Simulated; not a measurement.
# Ni4Yb, PBE: a self-consistent calculation at fixed positions

Program: an electronic-structure code (development build), plane waves with its own PAW datasets. The cell is a known structure type with other elements put in, at an estimated volume. It was generated, and needn't be a real material.

## Input

Lengths are in Å, energies in eV and positions fractional. Keys for the starting density, mixing and convergence are left out.

```yaml
crystal:
  lattice:
    - [0.0, 3.85420022, 0.0]
    - [3.85420022, 0.0, 0.0]
    - [1.92710011, 1.92710011, -4.66747152]
  atoms:
    - { symbol: Ni, position: [0.38, 0.38, 0.24] }
    - { symbol: Ni, position: [0.62, 0.62, 0.76] }
    - { symbol: Yb, position: [0.0, 0.0, 0.0] }
    - { symbol: Ni, position: [0.75, 0.25, 0.5] }
    - { symbol: Ni, position: [0.25, 0.75, 0.5] }
kpoints:
  mp_grid: { grid: [5, 5, 4], shift: [0.5, 0.5, 0.0] }
magnetization:
  spin_polarized: true
scf:
  occupations: { method: fermi_dirac }
hamiltonian:
  pseudopotentials: { kind: paw }
  xc: pbe
basis:
  ecutwfc: 420
```

## Result

- Free energy: -37154.1496 eV per cell, -7430.8299 eV per atom (its zero depends on the PAW datasets)
- Energy extrapolated to zero smearing: -37153.9726 eV per cell
- Valence electrons: 96
- k-points at the start of the run: 33
- Spin: collinear
- Total spin moment of the cell: about 1.6 μB

Electrons near each atom are the smooth valence density's integral over a sphere (radii in Å: Ni 1.38, Yb 1.40). The spheres may overlap, only waves up to 11 Å⁻¹ are summed, and the values aren't ionic charges. The spin moments are the program's own, from other spheres that don't overlap.

| Atom | Electrons | Spin moment, μB |
|---|---|---|
| Ni 1 | 18.03 | 0.40 |
| Ni 2 | 18.03 | 0.40 |
| Yb 3 | 22.05 | 0.26 |
| Ni 4 | 17.91 | 0.34 |
| Ni 5 | 17.91 | 0.34 |

Long-wave Fourier components of the smooth valence density, as its integral over the cell times exp(-iG·r), in electrons:

| h k l | d, Å | Re | Im |
|---|---|---|---|
| 0 0 1 | 4.668 | -9.73 | 0.00 |
| 0 1 0 | 3.562 | -3.37 | 0.00 |
| 0 1 1 | 3.562 | -3.37 | 0.00 |
| 1 0 0 | 3.562 | -3.37 | 0.00 |
| 1 0 1 | 3.562 | -3.37 | 0.00 |
| 1 1 1 | 2.725 | 15.4 | 0.00 |
| 1 -1 0 | 2.725 | 15.4 | 0.00 |
| 0 1 2 | 2.421 | 29.5 | 0.00 |
| 0 1 -1 | 2.421 | 29.5 | 0.00 |
| 1 0 2 | 2.421 | 29.5 | 0.00 |
| 1 0 -1 | 2.421 | 29.5 | 0.00 |
| 1 1 0 | 2.353 | 38.9 | 0.00 |
| 1 1 2 | 2.353 | 38.9 | 0.00 |
| 1 -1 1 | 2.353 | 38.9 | 0.00 |

This state isn't known to be the ground state.
